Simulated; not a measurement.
# Na2Ir2Zn2Ag4, PBE: a self-consistent calculation at fixed positions

Program: an electronic-structure code (development build), plane waves with its own PAW datasets. The cell is a stack of two films. It was generated, and needn't be a real material.

## Input

Lengths are in Å, energies in eV and positions fractional. Keys for the starting density, mixing and convergence are left out.

```yaml
crystal:
  lattice:
    - [5.852794, -0.055691, 0.127411]
    - [0.036786, -4.155688, -0.003398]
    - [0.184253, 0.00744, 9.222923]
  atoms:
    - { symbol: Na, position: [0.132516, 0.737822, 0.107714] }
    - { symbol: Na, position: [0.645662, 0.243995, 0.210553] }
    - { symbol: Ir, position: [0.132049, 0.590486, 0.523482] }
    - { symbol: Ir, position: [0.64796, 0.101229, 0.798624] }
    - { symbol: Zn, position: [0.640533, 0.603783, 0.521391] }
    - { symbol: Zn, position: [0.144941, 0.110809, 0.796878] }
    - { symbol: Ag, position: [0.382399, 0.084159, 0.520049] }
    - { symbol: Ag, position: [0.879953, 0.592325, 0.802304] }
    - { symbol: Ag, position: [0.882127, 0.106059, 0.52923] }
    - { symbol: Ag, position: [0.392147, 0.60965, 0.7956] }
kpoints:
  mp_grid: { grid: [3, 4, 2], shift: [0.5, 0.5, 0.0] }
magnetization:
  spin_polarized: false
scf:
  occupations: { method: fermi_dirac }
hamiltonian:
  pseudopotentials: { kind: paw }
  xc: pbe
basis:
  ecutwfc: 420
```

## Result

- Free energy: -63838.6369 eV per cell, -6383.8637 eV per atom (its zero depends on the PAW datasets)
- Energy extrapolated to zero smearing: -63838.5613 eV per cell
- Valence electrons: 152
- k-points at the start of the run: 12
- Spin: not polarised

Electrons near each atom are the smooth valence density's integral over a sphere (radii in Å: Na 1.40, Ir 1.40, Zn 1.40, Ag 1.40). The spheres may overlap, only waves up to 11 Å⁻¹ are summed, and the values aren't ionic charges.

| Atom | Electrons |
|---|---|
| Na 1 | 8.17 |
| Na 2 | 8.16 |
| Ir 3 | 15.93 |
| Ir 4 | 15.97 |
| Zn 5 | 11.36 |
| Zn 6 | 11.34 |
| Ag 7 | 18.31 |
| Ag 8 | 18.38 |
| Ag 9 | 18.37 |
| Ag 10 | 18.32 |

Long-wave Fourier components of the smooth valence density, as its integral over the cell times exp(-iG·r), in electrons:

| h k l | d, Å | Re | Im |
|---|---|---|---|
| 0 0 1 | 9.217 | -35.1 | 56.6 |
| 1 0 0 | 5.848 | 0.53 | 2.16 |
| 1 0 1 | 5.034 | -1.69 | 0.78 |
| 1 0 -1 | 4.847 | 1.21 | 1.35 |
| 0 0 2 | 4.608 | 2.61 | 4.71 |
| 0 1 0 | 4.155 | -0.42 | -0.14 |
| 0 1 -1 | 3.791 | -3.20 | 13.9 |
| 0 1 1 | 3.785 | -14.0 | 4.28 |
| 1 0 2 | 3.695 | 4.05 | -14.7 |
| 1 0 -2 | 3.548 | 12.5 | -4.39 |
| 1 1 0 | 3.417 | 8.62 | 9.44 |
| 1 -1 0 | 3.358 | -17.3 | -5.61 |
| 1 1 1 | 3.228 | 13.3 | -2.61 |
| 1 -1 1 | 3.182 | -11.6 | 1.01 |

This state isn't known to be the ground state.
